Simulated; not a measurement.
# F2O2KBi, a composed functional: a self-consistent calculation at fixed positions

Program: an electronic-structure code (development build), plane waves with its own PAW datasets. The cell is a known structure type with other elements put in, at an estimated volume, with no exact symmetry. It was generated, and needn't be a real material.

## Input

Lengths are in Å, energies in eV and positions fractional. Keys for the starting density, mixing and convergence are left out.

```yaml
crystal:
  lattice:
    - [1.38266869, -4.10433705, 0.0558315]
    - [-0.02415001, 2.3141061, -3.75400483]
    - [5.71812263, 4.09035557, -0.01884011]
  atoms:
    - { symbol: F, position: [0.336679, 0.692782, 0.075861] }
    - { symbol: F, position: [0.628974, 0.403937, 0.938284] }
    - { symbol: O, position: [0.085658, 0.89293, 0.308025] }
    - { symbol: O, position: [0.919662, 0.111035, 0.688236] }
    - { symbol: K, position: [0.503956, 0.458328, 0.512278] }
    - { symbol: Bi, position: [0.044543, 0.036968, 0.984905] }
kpoints:
  mp_grid: { grid: [3, 3, 2], shift: [0, 0, 0] }
magnetization:
  spin_polarized: false
scf:
  occupations: { method: fermi_dirac }
hamiltonian:
  pseudopotentials: { kind: paw }
  xc:
    exchange: pbe
    correlation: pbe
    exx: { coeff: 0.479, omega: 0.191 }
basis:
  ecutwfc: 420
```

## Result

The hybrid ran on the mesh above. Its free energy and density were then corrected to a 5×5×3 mesh, by adding the change that a PBE run showed between the two meshes.

- Free energy: -16690.0547 eV per cell, -2781.6758 eV per atom (its zero depends on the PAW datasets)
- Valence electrons: 50
- k-points at the start of the run: 10
- Spin: not polarised

Electrons near each atom are the smooth valence density's integral over a sphere (radii in Å: F 0.96, O 0.95, K 1.40, Bi 1.40). The spheres may overlap, only waves up to 11 Å⁻¹ are summed, and the values aren't ionic charges.

| Atom | Electrons |
|---|---|
| F 1 | 6.74 |
| F 2 | 6.76 |
| O 3 | 5.44 |
| O 4 | 5.59 |
| K 5 | 7.84 |
| Bi 6 | 12.61 |

Long-wave Fourier components of the smooth valence density, as its integral over the cell times exp(-iG·r), in electrons:

| h k l | d, Å | Re | Im |
|---|---|---|---|
| 0 0 1 | 6.605 | 12.7 | 1.12 |
| 0 1 0 | 3.726 | 3.94 | -1.59 |
| 1 -1 -1 | 3.715 | 3.85 | -3.64 |
| 1 0 0 | 3.673 | 4.28 | -3.29 |
| 1 -1 0 | 3.568 | 15.4 | -3.20 |
| 0 1 1 | 3.542 | 15.1 | 0.83 |
| 1 0 -1 | 3.466 | 12.8 | -3.39 |
| 0 0 2 | 3.303 | 13.9 | -0.16 |
| 0 1 -1 | 3.013 | -5.25 | 1.97 |
| 1 0 1 | 3.004 | -4.11 | -2.53 |
| 1 -1 -2 | 2.986 | -4.27 | -7.06 |
| 1 -1 1 | 2.768 | -4.06 | 2.65 |
| 0 1 2 | 2.740 | -4.06 | -1.69 |
| 1 0 -2 | 2.690 | -4.37 | -2.93 |

This state isn't known to be the ground state.
